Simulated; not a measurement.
# Pt4Si4Nd2, a composed functional: a self-consistent calculation at fixed positions

Program: an electronic-structure code (development build), plane waves with its own PAW datasets. The cell is strained, with displaced atoms. It was generated, and needn't be a real material.

## Input

Lengths are in Å, energies in eV and positions fractional. Keys for the starting density, mixing and convergence are left out.

```yaml
crystal:
  lattice:
    - [-1.930144, 5.988985, 4.791352]
    - [4.111405, 0.053263, 0.039525]
    - [2.036671, 2.058545, -4.826029]
  atoms:
    - { symbol: Pt, position: [0.373607, 0.251078, 0.87578] }
    - { symbol: Pt, position: [0.878518, 0.261603, 0.367144] }
    - { symbol: Pt, position: [0.130351, 0.746553, 0.618171] }
    - { symbol: Pt, position: [0.615161, 0.737247, 0.128288] }
    - { symbol: Si, position: [0.193052, 0.374375, 0.438164] }
    - { symbol: Si, position: [0.693037, 0.371462, 0.943654] }
    - { symbol: Si, position: [0.310251, 0.635378, 0.055065] }
    - { symbol: Si, position: [0.813962, 0.621407, 0.558713] }
    - { symbol: Nd, position: [0.997901, 0.000591, 0.000365] }
    - { symbol: Nd, position: [0.50234, 0.994223, 0.504871] }
kpoints:
  mp_grid: { grid: [3, 5, 4], shift: [0.5, 0.0, 0.0] }
magnetization:
  spin_polarized: false
scf:
  occupations: { method: fermi_dirac }
  lower_state_search: standard
hamiltonian:
  pseudopotentials: { kind: paw }
  xc: { exchange: r2scan, correlation: pbe }
basis:
  ecutwfc: 500
```

## Result

- Free energy: -67387.9385 eV per cell, -6738.7938 eV per atom (its zero depends on the PAW datasets)
- Energy extrapolated to zero smearing: -67387.6115 eV per cell
- Valence electrons: 116
- k-points at the start of the run: 31
- Spin: not polarised

Electrons near each atom are the smooth valence density's integral over a sphere (radii in Å: Pt 1.40, Si 1.40, Nd 1.40). The spheres may overlap, only waves up to 11 Å⁻¹ are summed, and the values aren't ionic charges.

| Atom | Electrons |
|---|---|
| Pt 1 | 17.52 |
| Pt 2 | 17.53 |
| Pt 3 | 17.53 |
| Pt 4 | 17.52 |
| Si 5 | 4.23 |
| Si 6 | 4.15 |
| Si 7 | 4.30 |
| Si 8 | 4.12 |
| Nd 9 | 11.62 |
| Nd 10 | 11.62 |

Long-wave Fourier components of the smooth valence density, as its integral over the cell times exp(-iG·r), in electrons:

| h k l | d, Å | Re | Im |
|---|---|---|---|
| 1 0 0 | 7.405 | -0.67 | -1.18 |
| 0 0 1 | 5.053 | -0.02 | -0.98 |
| 1 0 -1 | 4.836 | -38.3 | 1.08 |
| 0 1 0 | 3.809 | 9.37 | 0.28 |
| 1 -1 -1 | 3.757 | 13.1 | 0.03 |
| 1 0 1 | 3.726 | 11.5 | -0.24 |
| 2 0 0 | 3.703 | 12.3 | 0.26 |
| 0 1 1 | 3.625 | 0.23 | 0.03 |
| 1 -1 0 | 3.573 | -0.82 | 0.51 |
| 2 0 -1 | 3.475 | 1.20 | 3.43 |
| 1 1 0 | 3.227 | 0.56 | -2.11 |
| 2 -1 -1 | 3.130 | 1.09 | -1.43 |
| 1 1 1 | 2.913 | -25.9 | -1.19 |
| 2 -1 0 | 2.838 | -25.7 | -0.41 |

This state isn't known to be the ground state.
